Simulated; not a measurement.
# F6FeSn, a composed functional: a self-consistent calculation at fixed positions

Program: an electronic-structure code (development build), plane waves with its own PAW datasets. The cell matches entry 1537432 of the Crystallography Open Database, at 0.988 times its volume per atom.

## Input

Lengths are in Å, energies in eV and positions fractional. Keys for the starting density, mixing and convergence are left out.

```yaml
crystal:
  lattice:
    - [2.62473048, 1.51539088, 4.66940051]
    - [-2.62473048, 1.51539088, 4.66940051]
    - [0.0, -3.03078177, 4.66940051]
  atoms:
    - { symbol: F, position: [0.421, 0.809, 0.019] }
    - { symbol: F, position: [0.019, 0.421, 0.809] }
    - { symbol: F, position: [0.809, 0.019, 0.421] }
    - { symbol: F, position: [0.579, 0.191, 0.981] }
    - { symbol: F, position: [0.981, 0.579, 0.191] }
    - { symbol: F, position: [0.191, 0.981, 0.579] }
    - { symbol: Fe, position: [0.5, 0.5, 0.5] }
    - { symbol: Sn, position: [0.0, 0.0, 0.0] }
kpoints:
  mp_grid: { grid: [4, 4, 4], shift: [0.0, 0.0, 0.0] }
magnetization:
  spin_polarized: false
scf:
  occupations: { method: tetrahedron }
  lower_state_search: "off"
hamiltonian:
  pseudopotentials: { kind: paw }
  xc: { exchange: r2scan, correlation: pbe }
basis:
  ecutwfc: 500
```

## Result

- Free energy: -15380.9873 eV per cell, -1922.6234 eV per atom (its zero depends on the PAW datasets)
- Valence electrons: 72
- k-points at the start of the run: 14
- Spin: not polarised

Electrons near each atom are the smooth valence density's integral over a sphere (radii in Å: F 0.96, Fe 1.40, Sn 1.40). The spheres may overlap, only waves up to 11 Å⁻¹ are summed, and the values aren't ionic charges.

| Atom | Electrons |
|---|---|
| F 1 | 6.73 |
| F 2 | 6.73 |
| F 3 | 6.73 |
| F 4 | 6.73 |
| F 5 | 6.73 |
| F 6 | 6.73 |
| Fe 7 | 14.47 |
| Sn 8 | 12.65 |

Long-wave Fourier components of the smooth valence density, as its integral over the cell times exp(-iG·r), in electrons:

| h k l | d, Å | Re | Im |
|---|---|---|---|
| 1 1 1 | 4.669 | -2.64 | 0.00 |
| 0 0 1 | 4.324 | 3.05 | 0.00 |
| 1 0 0 | 4.324 | 3.05 | 0.00 |
| 0 1 0 | 4.324 | 3.05 | 0.00 |
| 1 0 1 | 3.813 | 17.7 | 0.00 |
| 1 1 0 | 3.813 | 17.7 | 0.00 |
| 0 1 1 | 3.813 | 17.7 | 0.00 |
| 2 1 1 | 2.774 | 21.8 | 0.00 |
| 1 1 2 | 2.774 | 21.8 | 0.00 |
| 1 2 1 | 2.774 | 21.8 | 0.00 |
| 1 -1 0 | 2.625 | 4.14 | 0.00 |
| 0 1 -1 | 2.625 | 4.14 | 0.00 |
| 1 0 -1 | 2.625 | 4.14 | 0.00 |
| 2 1 2 | 2.385 | -7.86 | 0.00 |

This state isn't known to be the ground state.
